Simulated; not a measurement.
# C2K2Cd4V4Te4, PBE: a self-consistent calculation at fixed positions

Program: an electronic-structure code (development build), plane waves with its own PAW datasets. The cell is a stack of two films. It was generated, and needn't be a real material.

## Input

Lengths are in Å, energies in eV and positions fractional. Keys for the starting density, mixing and convergence are left out.

```yaml
crystal:
  lattice:
    - [4.44244, 0.089007, 0.002536]
    - [-0.294724, -8.288224, 0.221426]
    - [0.006518, -0.313817, 11.357529]
  atoms:
    - { symbol: C, position: [0.858746, 0.786618, 0.059954] }
    - { symbol: C, position: [0.413738, 0.275556, 0.081169] }
    - { symbol: K, position: [0.90445, 0.115915, 0.220538] }
    - { symbol: K, position: [0.316068, 0.615568, 0.227623] }
    - { symbol: Cd, position: [0.582656, 0.133148, 0.445769] }
    - { symbol: Cd, position: [0.096882, 0.415663, 0.525175] }
    - { symbol: Cd, position: [0.537202, 0.631413, 0.901405] }
    - { symbol: Cd, position: [0.069969, 0.956945, 0.811319] }
    - { symbol: V, position: [0.53667, 0.775158, 0.604213] }
    - { symbol: V, position: [0.045291, 0.796512, 0.37983] }
    - { symbol: V, position: [0.530916, 0.303997, 0.687054] }
    - { symbol: V, position: [0.010419, 0.293655, 0.951377] }
    - { symbol: Te, position: [0.559179, 0.468769, 0.423683] }
    - { symbol: Te, position: [0.019896, 0.15896, 0.586868] }
    - { symbol: Te, position: [0.576838, 0.964088, 0.903584] }
    - { symbol: Te, position: [0.068975, 0.618637, 0.756978] }
kpoints:
  mp_grid: { grid: [4, 2, 2], shift: [0.5, 0.5, 0.5] }
magnetization:
  spin_polarized: false
scf:
  occupations: { method: fermi_dirac, width: 0.1063 }
  lower_state_search: "off"
hamiltonian:
  pseudopotentials: { kind: paw }
  xc: pbe
basis:
  ecutwfc: 420
```

## Result

- Free energy: -76136.9726 eV per cell, -4758.5608 eV per atom (its zero depends on the PAW datasets)
- Energy extrapolated to zero smearing: -76136.4174 eV per cell
- Valence electrons: 222
- k-points at the start of the run: 8
- Spin: not polarised

Electrons near each atom are the smooth valence density's integral over a sphere (radii in Å: C 1.06, K 1.40, Cd 1.40, V 1.40, Te 1.40). The spheres may overlap, only waves up to 11 Å⁻¹ are summed, and the values aren't ionic charges.

| Atom | Electrons |
|---|---|
| C 1 | 3.11 |
| C 2 | 3.15 |
| K 3 | 7.88 |
| K 4 | 7.97 |
| Cd 5 | 18.90 |
| Cd 6 | 19.45 |
| Cd 7 | 18.77 |
| Cd 8 | 19.04 |
| V 9 | 11.56 |
| V 10 | 11.59 |
| V 11 | 11.77 |
| V 12 | 11.53 |
| Te 13 | 14.39 |
| Te 14 | 14.58 |
| Te 15 | 14.28 |
| Te 16 | 14.15 |

Long-wave Fourier components of the smooth valence density, as its integral over the cell times exp(-iG·r), in electrons:

| h k l | d, Å | Re | Im |
|---|---|---|---|
| 0 0 1 | 11.345 | -29.8 | 44.8 |
| 0 1 0 | 8.271 | -2.82 | -6.18 |
| 0 1 1 | 6.864 | 4.15 | 31.1 |
| 0 1 -1 | 6.517 | 20.1 | 21.5 |
| 0 0 2 | 5.673 | 24.3 | 36.0 |
| 0 1 2 | 4.801 | -32.3 | -19.7 |
| 0 1 -2 | 4.564 | 12.8 | -36.0 |
| 1 0 0 | 4.436 | 0.96 | -1.74 |
| 1 0 1 | 4.137 | 4.55 | 9.64 |
| 0 2 0 | 4.136 | -2.43 | -12.7 |
| 1 0 -1 | 4.127 | -7.17 | -3.24 |
| 1 -1 0 | 4.003 | 5.33 | 22.5 |
| 0 2 1 | 3.955 | -1.44 | 0.46 |
| 1 1 0 | 3.822 | 16.8 | 6.65 |

This state isn't known to be the ground state.
